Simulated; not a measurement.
# ScV2O7K3, a composed functional +U: a self-consistent calculation at fixed positions

Program: an electronic-structure code (development build), plane waves with its own PAW datasets. The cell is a crystal's, with a point defect. It was generated, and needn't be a real material.

## Input

Lengths are in Å, energies in eV and positions fractional. Keys for the starting density, mixing and convergence are left out.

```yaml
crystal:
  lattice:
    - [5.802568, 0.205233, 0.017699]
    - [-2.723546, 4.964999, -0.004907]
    - [0.022953, 0.005904, 7.956412]
  atoms:
    - { symbol: Sc, position: [0.995773, 0.997251, 0.499754] }
    - { symbol: V, position: [0.662882, 0.335295, 0.752878] }
    - { symbol: V, position: [0.336592, 0.676791, 0.254578] }
    - { symbol: O, position: [0.664172, 0.332745, 0.964057] }
    - { symbol: O, position: [0.337295, 0.165563, 0.669282] }
    - { symbol: O, position: [0.829156, 0.164062, 0.665202] }
    - { symbol: O, position: [0.829044, 0.660123, 0.667828] }
    - { symbol: O, position: [0.173392, 0.340743, 0.332609] }
    - { symbol: O, position: [0.164597, 0.826439, 0.334594] }
    - { symbol: O, position: [0.663181, 0.83371, 0.331777] }
    - { symbol: K, position: [0.673369, 0.342439, 0.31205] }
    - { symbol: K, position: [0.330198, 0.670406, 0.686645] }
    - { symbol: K, position: [0.999626, 0.998755, 0.999824] }
kpoints:
  mp_grid: { grid: [4, 4, 3], shift: [0.5, 0.5, 0.5] }
magnetization:
  spin_polarized: false
scf:
  occupations: { method: fermi_dirac }
  lower_state_search: "off"
hamiltonian:
  pseudopotentials: { kind: paw }
  xc:
    exchange: { pbe: { weight: 1.0, kappa: 0.652, mu: 0.2386 } }
    correlation: pbesol
  hubbard:
    projectors: all-electron-ortho-atomic
    sites: [{ species: V, l: d, u: 2.98, j: 0.89 }]
basis:
  ecutwfc: 420
```

## Result

- Free energy: -16607.4523 eV per cell, -1277.4963 eV per atom (its zero depends on the PAW datasets)
- Energy extrapolated to zero smearing: -16607.4219 eV per cell
- Valence electrons: 106
- k-points at the start of the run: 24
- Spin: not polarised

Electrons near each atom are the smooth valence density's integral over a sphere (radii in Å: Sc 1.40, V 1.40, O 0.95, K 1.40). The spheres may overlap, only waves up to 11 Å⁻¹ are summed, and the values aren't ionic charges.

| Atom | Electrons |
|---|---|
| Sc 1 | 9.73 |
| V 2 | 14.16 |
| V 3 | 13.52 |
| O 4 | 5.65 |
| O 5 | 5.65 |
| O 6 | 5.69 |
| O 7 | 5.68 |
| O 8 | 5.65 |
| O 9 | 5.74 |
| O 10 | 5.66 |
| K 11 | 7.86 |
| K 12 | 7.85 |
| K 13 | 7.80 |

Eigenvalues of the Hubbard occupation matrices (for one spin):

- V 2 3d: 0.31 0.31 0.34 0.35 0.36
- V 3 3d: 0.18 0.20 0.30 0.32 0.72

Long-wave Fourier components of the smooth valence density, as its integral over the cell times exp(-iG·r), in electrons:

| h k l | d, Å | Re | Im |
|---|---|---|---|
| 0 0 1 | 7.956 | -19.8 | 1.23 |
| 1 0 0 | 5.186 | -0.08 | 5.07 |
| 0 1 0 | 5.058 | 0.45 | -3.68 |
| 1 -1 0 | 4.880 | -0.08 | -5.24 |
| 1 0 1 | 4.356 | -19.9 | 3.77 |
| 1 0 -1 | 4.333 | 11.7 | 5.41 |
| 0 1 1 | 4.271 | 12.7 | -5.67 |
| 0 1 -1 | 4.266 | -20.3 | -4.70 |
| 1 -1 1 | 4.168 | 12.6 | -5.13 |
| 1 -1 -1 | 4.152 | -19.9 | -4.87 |
| 0 0 2 | 3.978 | -25.2 | 3.14 |
| 1 0 2 | 3.165 | 19.0 | 2.39 |
| 1 0 -2 | 3.147 | 20.6 | 4.91 |
| 0 1 2 | 3.129 | 20.0 | -5.69 |

This state isn't known to be the ground state.
